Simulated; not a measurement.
# S6O2N4, r2SCAN: a self-consistent calculation at fixed positions

Program: an electronic-structure code (development build), plane waves with its own PAW datasets. The cell is a known structure type with other elements put in, at an estimated volume, with no exact symmetry. It was generated, and needn't be a real material.

## Input

Lengths are in Å, energies in eV and positions fractional. Keys for the starting density, mixing and convergence are left out.

```yaml
crystal:
  lattice:
    - [3.66207216, 4.49590662, 0.00466203]
    - [3.68117695, -4.51167357, 0.16671297]
    - [2.82825462, 0.1049465, -6.40392694]
  atoms:
    - { symbol: S, position: [0.442632, 0.267071, 0.796328] }
    - { symbol: S, position: [0.277507, 0.434057, 0.279901] }
    - { symbol: O, position: [0.212023, 0.171215, 0.986973] }
    - { symbol: O, position: [0.18649, 0.228689, 0.489405] }
    - { symbol: S, position: [0.448369, 0.970472, 0.667032] }
    - { symbol: S, position: [0.967442, 0.439173, 0.176276] }
    - { symbol: "N", position: [0.600078, 0.840658, 0.812279] }
    - { symbol: "N", position: [0.857503, 0.626499, 0.293665] }
    - { symbol: S, position: [0.746887, 0.978513, 0.910144] }
    - { symbol: S, position: [0.984996, 0.745574, 0.401369] }
    - { symbol: "N", position: [0.683176, 0.24565, 0.875824] }
    - { symbol: "N", position: [0.248507, 0.669534, 0.360934] }
kpoints:
  mp_grid: { grid: [4, 4, 3], shift: [0.0, 0.5, 0.0] }
magnetization:
  spin_polarized: false
scf:
  occupations: { method: methfessel_paxton, width: 0.0198 }
  lower_state_search: "off"
hamiltonian:
  pseudopotentials: { kind: paw }
  xc: r2scan
basis:
  ecutwfc: 500
```

## Result

- Free energy: -8102.6467 eV per cell, -675.2206 eV per atom (its zero depends on the PAW datasets)
- Energy extrapolated to zero smearing: -8102.6467 eV per cell
- Valence electrons: 68
- k-points at the start of the run: 24
- Spin: not polarised

Electrons near each atom are the smooth valence density's integral over a sphere (radii in Å: S 1.32, O 0.95, N 1.02). The spheres may overlap, only waves up to 11 Å⁻¹ are summed, and the values aren't ionic charges.

| Atom | Electrons |
|---|---|
| S 1 | 6.86 |
| S 2 | 6.77 |
| O 3 | 5.84 |
| O 4 | 5.78 |
| S 5 | 5.72 |
| S 6 | 5.84 |
| N 7 | 5.41 |
| N 8 | 5.60 |
| S 9 | 6.68 |
| S 10 | 6.99 |
| N 11 | 5.17 |
| N 12 | 5.24 |

Long-wave Fourier components of the smooth valence density, as its integral over the cell times exp(-iG·r), in electrons:

| h k l | d, Å | Re | Im |
|---|---|---|---|
| 0 0 1 | 6.465 | 1.18 | -0.84 |
| 0 1 0 | 5.466 | 0.54 | -6.05 |
| 1 0 0 | 5.373 | 0.40 | -6.40 |
| 1 0 1 | 5.006 | -12.5 | -9.80 |
| 0 1 1 | 4.930 | 13.2 | 10.3 |
| 1 -1 0 | 4.502 | 0.08 | 0.38 |
| 1 -1 1 | 3.757 | -1.81 | 1.95 |
| 0 1 -1 | 3.685 | -2.22 | -23.5 |
| 1 -1 -1 | 3.635 | 1.80 | 2.29 |
| 1 1 1 | 3.630 | 1.86 | -0.74 |
| 1 0 -1 | 3.599 | 2.50 | 23.9 |
| 1 1 0 | 3.393 | -15.3 | 4.24 |
| 1 0 2 | 3.279 | 3.22 | -8.01 |
| 0 0 2 | 3.233 | -2.72 | 15.5 |

This state isn't known to be the ground state.
